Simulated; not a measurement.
# Cl6TiAg, r2SCAN with spin-orbit coupling: a self-consistent calculation at fixed positions

Program: an electronic-structure code (development build), plane waves with its own PAW datasets. The cell is a known structure type with other elements put in, then strained and with its atoms displaced. It was generated, and needn't be a real material.

## Input

Lengths are in Å, energies in eV and positions fractional. Keys for the starting density, mixing and convergence are left out.

```yaml
crystal:
  lattice:
    - [6.584064, 0.043398, 0.040517]
    - [-3.101064, 5.779616, 0.000972]
    - [-0.147873, -3.811171, 5.918883]
  atoms:
    - { symbol: Cl, position: [0.603927, 0.424349, 0.698235] }
    - { symbol: Cl, position: [0.41153, 0.523194, 0.266394] }
    - { symbol: Ti, position: [0.49773, 0.979881, 0.457977] }
    - { symbol: Cl, position: [0.250403, 0.905765, 0.72892] }
    - { symbol: Cl, position: [0.683602, 0.085232, 0.250595] }
    - { symbol: Cl, position: [0.894853, 0.19161, 0.775405] }
    - { symbol: Cl, position: [0.129117, 0.896853, 0.247247] }
    - { symbol: Ag, position: [0.995352, 0.016287, 0.018042] }
kpoints:
  mp_grid: { grid: [3, 4, 3], shift: [0.5, 0.5, 0.5] }
magnetization:
  noncollinear: true
  spin_orbit: true
scf:
  occupations: { method: fermi_dirac }
hamiltonian:
  pseudopotentials: { kind: paw_fr }
  xc: r2scan
basis:
  ecutwfc: 500
```

## Result

- Free energy: -16607.7833 eV per cell, -2075.9729 eV per atom (its zero depends on the PAW datasets)
- Energy extrapolated to zero smearing: -16607.6932 eV per cell
- Valence electrons: 73
- k-points at the start of the run: 18
- Spin: spinor wavefunctions, with every site's spin moment under 0.01 μB

Electrons near each atom are the smooth valence density's integral over a sphere (radii in Å: Cl 1.28, Ti 1.40, Ag 1.40). The spheres may overlap, only waves up to 11 Å⁻¹ are summed, and the values aren't ionic charges.

| Atom | Electrons |
|---|---|
| Cl 1 | 6.18 |
| Cl 2 | 6.18 |
| Ti 3 | 10.95 |
| Cl 4 | 6.13 |
| Cl 5 | 6.30 |
| Cl 6 | 6.09 |
| Cl 7 | 6.21 |
| Ag 8 | 17.81 |

Long-wave Fourier components of the smooth valence density, as its integral over the cell times exp(-iG·r), in electrons:

| h k l | d, Å | Re | Im |
|---|---|---|---|
| 0 0 1 | 5.933 | 4.68 | -4.79 |
| 1 0 0 | 5.548 | 3.40 | -0.44 |
| 0 1 -1 | 5.493 | 2.72 | 2.94 |
| 1 -1 0 | 5.373 | 4.55 | 0.08 |
| 0 1 0 | 4.888 | 30.2 | -3.65 |
| 1 0 -1 | 4.853 | 30.1 | -2.85 |
| 1 -1 1 | 4.747 | 28.9 | 1.46 |
| 1 0 1 | 3.550 | 21.3 | 3.81 |
| 0 1 -2 | 3.508 | 15.5 | -0.38 |
| 1 -1 -1 | 3.498 | 15.8 | 4.53 |
| 1 1 -1 | 3.392 | 8.94 | -1.64 |
| 2 -1 0 | 3.290 | 10.7 | -0.90 |
| 1 -2 1 | 3.277 | 12.3 | 2.22 |
| 0 1 1 | 3.051 | 10.8 | -6.89 |

This state isn't known to be the ground state.
